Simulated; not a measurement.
# CrO2H, HSE06: a self-consistent calculation at fixed positions

Program: an electronic-structure code (development build), plane waves with its own PAW datasets. The cell matches entry 9012133 of the Crystallography Open Database, at 0.962 times its volume per atom.

## Input

Lengths are in Å, energies in eV and positions fractional. Keys for the starting density, mixing and convergence are left out.

```yaml
crystal:
  lattice:
    - [1.47353525, 0.85075064, 4.4362346]
    - [-1.47353525, 0.85075064, 4.4362346]
    - [0.0, -1.7014914, 4.4362346]
  atoms:
    - { symbol: Cr, position: [0.0, 0.0, 0.0], spin: 3.0 }
    - { symbol: O, position: [0.6, 0.6, 0.6], spin: 0.0 }
    - { symbol: O, position: [0.4091, 0.4091, 0.4091], spin: 0.0 }
    - { symbol: H, position: [0.4868, 0.4868, 0.4868], spin: 0.0 }
kpoints:
  mp_grid: { grid: [4, 4, 4], shift: [0, 0, 0] }
magnetization:
  spin_polarized: true
scf:
  occupations: { method: fermi_dirac }
hamiltonian:
  pseudopotentials: { kind: paw }
  xc: hse06
basis:
  ecutwfc: 420
```

## Result

The hybrid ran on the mesh above. Its free energy and density were then corrected to a 7×7×7 mesh, by adding the change that a PBE run showed between the two meshes.

- Free energy: -4529.4193 eV per cell, -1132.3548 eV per atom (its zero depends on the PAW datasets)
- Valence electrons: 27
- k-points at the start of the run: 13
- Spin: collinear
- Total spin moment of the cell: about 3.0 μB

Electrons near each atom are the smooth valence density's integral over a sphere (radii in Å: Cr 1.40, O 0.95, H 0.66). The spheres may overlap, only waves up to 11 Å⁻¹ are summed, and the values aren't ionic charges. The spin moments are the program's own, from other spheres that don't overlap.

| Atom | Electrons | Spin moment, μB |
|---|---|---|
| Cr 1 | 14.44 | 2.41 |
| O 2 | 5.87 | 0.01 |
| O 3 | 5.98 | 0.00 |
| H 4 | 0.92 | 0.01 |

Long-wave Fourier components of the smooth valence density, as the integral over the cell of the density times exp(-iG·r), in electrons:

| h k l | d, Å | Re | Im |
|---|---|---|---|
| 1 1 1 | 4.436 | 13.0 | -0.35 |
| 0 0 1 | 2.507 | 1.22 | 0.17 |
| 1 0 0 | 2.507 | 1.22 | 0.17 |
| 0 1 0 | 2.507 | 1.22 | 0.17 |
| 1 0 1 | 2.383 | 11.0 | -0.11 |
| 1 1 0 | 2.383 | 11.0 | -0.11 |
| 0 1 1 | 2.383 | 11.0 | -0.11 |
| 2 2 2 | 2.218 | 1.47 | 1.23 |
| 2 1 1 | 2.025 | 2.47 | 0.66 |
| 1 1 2 | 2.025 | 2.47 | 0.66 |
| 1 2 1 | 2.025 | 2.47 | 0.66 |
| 2 1 2 | 1.842 | 11.1 | -0.92 |
| 2 2 1 | 1.842 | 11.1 | -0.92 |
| 1 2 2 | 1.842 | 11.1 | -0.92 |

This state isn't known to be the ground state. The atoms' spin moments are those before the correction to the finer mesh. A hybrid can settle in a wrong state on a partly filled d or f shell, so these values are doubtful.
